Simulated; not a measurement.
# PrCo2B2, PBE +U: a self-consistent calculation at fixed positions

Program: an electronic-structure code (development build), plane waves with its own PAW datasets. The cell matches entry 1511003 of the Crystallography Open Database, at 1.000 times its volume per atom.

## Input

Lengths are in Å, energies in eV and positions fractional. Keys for the starting density, mixing and convergence are left out.

```yaml
crystal:
  lattice:
    - [-1.79951265, 1.79951265, 4.97622631]
    - [1.79951265, -1.79951265, 4.97622631]
    - [1.79951265, 1.79951265, -4.97622631]
  atoms:
    - { symbol: Pr, position: [0.0, 0.0, 0.0], spin: 2.0 }
    - { symbol: Co, position: [0.75, 0.25, 0.5], spin: 3.0 }
    - { symbol: Co, position: [0.25, 0.75, 0.5], spin: 3.0 }
    - { symbol: B, position: [0.375, 0.375, 0.0] }
    - { symbol: B, position: [0.625, 0.625, 0.0] }
kpoints:
  mp_grid: { grid: [5, 5, 7], shift: [0.5, 0.5, 0.0] }
magnetization:
  spin_polarized: true
scf:
  occupations: { method: gaussian, width: 0.2482 }
hamiltonian:
  pseudopotentials: { kind: paw }
  xc: pbe
  hubbard:
    projectors: all-electron-ortho-atomic
    sites:
      - { species: Co, l: d, u_eff: 3.76 }
      - { species: Pr, l: f, u_eff: 6.5 }
basis:
  ecutwfc: 420
```

## Result

- Free energy: -17493.3360 eV per cell, -3498.6672 eV per atom (its zero depends on the PAW datasets)
- Energy extrapolated to zero smearing: -17493.2931 eV per cell
- Valence electrons: 53
- k-points at the start of the run: 88 (the crystal's symmetry wasn't imposed)
- Spin: collinear
- Total spin moment of the cell: about 4.5 μB

Electrons near each atom are the smooth valence density's integral over a sphere (radii in Å: Pr 1.40, Co 1.39, B 1.15). The spheres may overlap, only waves up to 11 Å⁻¹ are summed, and the values aren't ionic charges. The spin moments are the program's own, from other spheres that don't overlap.

| Atom | Electrons | Spin moment, μB |
|---|---|---|
| Pr 1 | 10.56 | 1.95 |
| Co 2 | 17.03 | 1.40 |
| Co 3 | 17.00 | 1.52 |
| B 4 | 2.74 | -0.17 |
| B 5 | 2.74 | -0.17 |

Long-wave Fourier components of the smooth valence density, as its integral over the cell times exp(-iG·r), in electrons:

| h k l | d, Å | Re | Im |
|---|---|---|---|
| 1 1 -1 | 4.976 | -20.9 | 0.00 |
| 0 1 -1 | 3.385 | 4.22 | 0.04 |
| 1 0 -1 | 3.385 | 4.26 | -0.02 |
| 1 0 0 | 3.385 | 4.26 | 0.01 |
| 0 1 0 | 3.385 | 4.21 | -0.04 |
| 0 0 1 | 2.545 | -16.7 | -0.03 |
| 1 -1 0 | 2.545 | -16.7 | 0.00 |
| 2 2 -2 | 2.488 | 24.6 | 0.00 |
| 2 1 -2 | 2.439 | 5.20 | -0.03 |
| 1 2 -2 | 2.439 | 5.20 | -0.03 |
| 2 1 -1 | 2.439 | 5.20 | 0.03 |
| 1 2 -1 | 2.439 | 5.20 | 0.03 |
| 1 1 -2 | 2.266 | 24.4 | -0.02 |
| 2 0 -1 | 2.266 | 24.5 | 0.00 |

A later search on this cell and these settings reached a lower state, so the state above isn't the ground state. An open f shell has many self-consistent states, and a run often ends in a higher one.
